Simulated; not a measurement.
# Ag6Si2, PBE: a self-consistent calculation at fixed positions

Program: an electronic-structure code (development build), plane waves with its own PAW datasets. The cell is disordered. It was generated, and needn't be a real material.

## Input

Lengths are in Å, energies in eV and positions fractional. Keys for the starting density, mixing and convergence are left out.

```yaml
crystal:
  lattice:
    - [6.077949, -0.858374, -0.11585]
    - [0.167378, 5.573907, -0.527355]
    - [-0.456549, -0.100315, 5.319337]
  atoms:
    - { symbol: Ag, position: [0.777943, 0.814711, 0.511491] }
    - { symbol: Ag, position: [0.788994, 0.326841, 0.734487] }
    - { symbol: Ag, position: [0.351824, 0.968189, 0.286124] }
    - { symbol: Ag, position: [0.990706, 0.279255, 0.252257] }
    - { symbol: Ag, position: [0.335485, 0.568707, 0.629004] }
    - { symbol: Ag, position: [0.501543, 0.44643, 0.1336] }
    - { symbol: Si, position: [0.873705, 0.775589, 0.017809] }
    - { symbol: Si, position: [0.172605, 0.988575, 0.796795] }
kpoints:
  mp_grid: { grid: [3, 3, 4], shift: [0.0, 0.0, 0.0] }
magnetization:
  spin_polarized: false
scf:
  occupations: { method: fermi_dirac }
  lower_state_search: "off"
hamiltonian:
  pseudopotentials: { kind: paw }
  xc: pbe
basis:
  ecutwfc: 420
```

## Result

- Free energy: -46811.7724 eV per cell, -5851.4715 eV per atom (its zero depends on the PAW datasets)
- Energy extrapolated to zero smearing: -46811.7240 eV per cell
- Valence electrons: 122
- k-points at the start of the run: 19
- Spin: not polarised

Electrons near each atom are the smooth valence density's integral over a sphere (radii in Å: Ag 1.40, Si 1.40). The spheres may overlap, only waves up to 11 Å⁻¹ are summed, and the values aren't ionic charges.

| Atom | Electrons |
|---|---|
| Ag 1 | 17.98 |
| Ag 2 | 17.91 |
| Ag 3 | 17.90 |
| Ag 4 | 17.89 |
| Ag 5 | 17.90 |
| Ag 6 | 17.90 |
| Si 7 | 2.96 |
| Si 8 | 2.93 |

Long-wave Fourier components of the smooth valence density, as its integral over the cell times exp(-iG·r), in electrons:

| h k l | d, Å | Re | Im |
|---|---|---|---|
| 1 0 0 | 6.063 | -8.40 | 5.63 |
| 0 1 0 | 5.523 | -15.6 | -8.18 |
| 0 0 1 | 5.269 | -18.9 | -13.0 |
| 1 -1 0 | 4.353 | 3.52 | 11.5 |
| 1 0 -1 | 4.224 | 11.1 | -7.61 |
| 0 1 -1 | 4.081 | 0.09 | -3.01 |
| 1 1 0 | 3.858 | 16.5 | -16.6 |
| 1 0 1 | 3.769 | -19.1 | 0.15 |
| 0 1 1 | 3.591 | -14.7 | -32.7 |
| 1 -1 1 | 3.386 | -5.61 | -21.8 |
| 1 1 -1 | 3.385 | 30.1 | -21.3 |
| 1 -1 -1 | 3.327 | 3.96 | -7.22 |
| 2 0 0 | 3.032 | -8.07 | 35.1 |
| 1 1 1 | 2.897 | -5.74 | 9.27 |

This state isn't known to be the ground state.
